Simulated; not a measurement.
# CoSb, PBE with spin-orbit coupling: a self-consistent calculation at fixed positions

Program: an electronic-structure code (development build), plane waves with its own PAW datasets. The cell is a known structure type with other elements put in, at an estimated volume. It was generated, and needn't be a real material.

## Input

Lengths are in Å, energies in eV and positions fractional. Keys for the starting density, mixing and convergence are left out.

```yaml
crystal:
  lattice:
    - [0.0, 2.92182, 2.92182]
    - [2.92182, 0.0, 2.92182]
    - [2.92182, 2.92182, 0.0]
  atoms:
    - { symbol: Co, position: [0.0, 0.0, 0.0], spin: 3, spin_axis: [0.70711, 0.70711, 0.0] }
    - { symbol: Sb, position: [0.25, 0.25, 0.25] }
kpoints:
  mp_grid: { grid: [5, 5, 5], shift: [0.0, 0.0, 0.0] }
magnetization:
  noncollinear: true
  spin_orbit: true
scf:
  occupations: { method: gaussian, width: 0.0309 }
hamiltonian:
  pseudopotentials: { kind: paw_fr }
  xc: pbe
basis:
  ecutwfc: 420
```

## Result

- Free energy: -11612.3775 eV per cell, -5806.1888 eV per atom (its zero depends on the PAW datasets)
- Energy extrapolated to zero smearing: -11612.3767 eV per cell
- Valence electrons: 32
- k-points at the start of the run: 45
- Spin: spinor wavefunctions
- Total spin moment of the cell: about (0.1, 0.1, 0.0) μB

Electrons near each atom are the smooth valence density's integral over a sphere (radii in Å: Co 1.39, Sb 1.40). The spheres may overlap, only waves up to 11 Å⁻¹ are summed, and the values aren't ionic charges. The spin moments are the program's own, under a smooth weight round each atom that overlaps its neighbours', so an atom can show some of a neighbour's spin and they needn't add up to the total.

| Atom | Electrons | Spin moment (x, y, z), μB |
|---|---|---|
| Co 1 | 16.61 | 0.11, 0.11, 0.00 |
| Sb 2 | 13.25 | -0.01, -0.01, 0.00 |

Long-wave Fourier components of the smooth valence density, as the integral over the cell of the density times exp(-iG·r), in electrons:

| h k l | d, Å | Re | Im |
|---|---|---|---|
| 0 0 1 | 3.374 | 13.3 | -9.67 |
| 0 1 0 | 3.374 | 13.3 | -9.67 |
| 1 0 0 | 3.374 | 13.3 | -9.67 |
| 1 1 1 | 3.374 | 13.3 | 9.67 |
| 0 1 1 | 2.922 | 3.76 | 0.00 |
| 1 0 1 | 2.922 | 3.76 | 0.00 |
| 1 1 0 | 2.922 | 3.76 | 0.00 |
| 0 1 -1 | 2.066 | 16.0 | 0.00 |
| 1 0 -1 | 2.066 | 16.0 | 0.00 |
| 1 1 2 | 2.066 | 16.0 | 0.00 |
| 1 2 1 | 2.066 | 16.0 | 0.00 |
| 1 -1 0 | 2.066 | 16.0 | 0.00 |
| 2 1 1 | 2.066 | 16.0 | 0.00 |
| 0 1 2 | 1.762 | 8.50 | 4.93 |

This state isn't known to be the ground state.
